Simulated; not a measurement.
# La2VO4, r2SCAN +U: a self-consistent calculation at fixed positions

Program: an electronic-structure code (development build), plane waves with its own PAW datasets. The cell is a known structure type with other elements put in, at an estimated volume. It was generated, and needn't be a real material.

## Input

Lengths are in Å, energies in eV and positions fractional. Keys for the starting density, mixing and convergence are left out.

```yaml
crystal:
  lattice:
    - [0.0, 3.89443832, 0.0]
    - [3.89443832, 0.0, 0.0]
    - [1.94721916, 1.94721916, -6.37166645]
  atoms:
    - { symbol: La, position: [0.3625, 0.3625, 0.275] }
    - { symbol: La, position: [0.6375, 0.6375, 0.725] }
    - { symbol: V, position: [0.0, 0.0, 0.0] }
    - { symbol: O, position: [0.5, 0.0, 0.0] }
    - { symbol: O, position: [0.0, 0.5, 0.0] }
    - { symbol: O, position: [0.1797, 0.1797, 0.6406] }
    - { symbol: O, position: [0.8203, 0.8203, 0.3594] }
kpoints:
  mp_grid: { grid: [5, 5, 3], shift: [0.5, 0.5, 0.0] }
magnetization:
  spin_polarized: true
scf:
  occupations: { method: fermi_dirac, width: 0.0716 }
hamiltonian:
  pseudopotentials: { kind: paw }
  xc: r2scan
  hubbard:
    projectors: all-electron-ortho-atomic
    sites: [{ species: V, l: d, u: 5.38, j: 0.52 }]
basis:
  ecutwfc: 500
```

## Result

- Free energy: -17730.7937 eV per cell, -2532.9705 eV per atom (its zero depends on the PAW datasets)
- Energy extrapolated to zero smearing: -17730.7900 eV per cell
- Valence electrons: 59
- k-points at the start of the run: 24
- Spin: collinear
- Total spin moment of the cell: about 3.0 μB

Electrons near each atom are the smooth valence density's integral over a sphere (radii in Å: La 1.40, V 1.40, O 0.95). The spheres may overlap, only waves up to 11 Å⁻¹ are summed, and the values aren't ionic charges. The spin moments are the program's own, from other spheres that don't overlap.

| Atom | Electrons | Spin moment, μB |
|---|---|---|
| La 1 | 8.18 | 0.02 |
| La 2 | 8.18 | 0.02 |
| V 3 | 13.08 | 2.03 |
| O 4 | 5.85 | 0.04 |
| O 5 | 5.85 | 0.04 |
| O 6 | 5.66 | 0.01 |
| O 7 | 5.66 | 0.01 |

Eigenvalues of the Hubbard occupation matrices (spin up; spin down):

- V 3 3d: 0.12 0.18 0.95 0.96 0.96; 0.04 0.04 0.05 0.11 0.17

Long-wave Fourier components of the smooth valence density, as its integral over the cell times exp(-iG·r), in electrons:

| h k l | d, Å | Re | Im |
|---|---|---|---|
| 0 0 1 | 6.372 | 13.1 | 0.00 |
| 0 1 0 | 3.724 | 6.82 | 0.00 |
| 0 1 1 | 3.724 | 6.82 | 0.00 |
| 1 0 0 | 3.724 | 6.82 | 0.00 |
| 1 0 1 | 3.724 | 6.82 | 0.00 |
| 0 0 2 | 3.186 | 8.11 | 0.00 |
| 0 1 2 | 2.871 | 5.90 | 0.00 |
| 0 1 -1 | 2.871 | 5.90 | 0.00 |
| 1 0 2 | 2.871 | 5.90 | 0.00 |
| 1 0 -1 | 2.871 | 5.90 | 0.00 |
| 1 1 1 | 2.754 | 14.8 | 0.00 |
| 1 -1 0 | 2.754 | 14.8 | 0.00 |
| 1 1 0 | 2.528 | -6.71 | 0.00 |
| 1 1 2 | 2.528 | -6.71 | 0.00 |

This state isn't known to be the ground state.
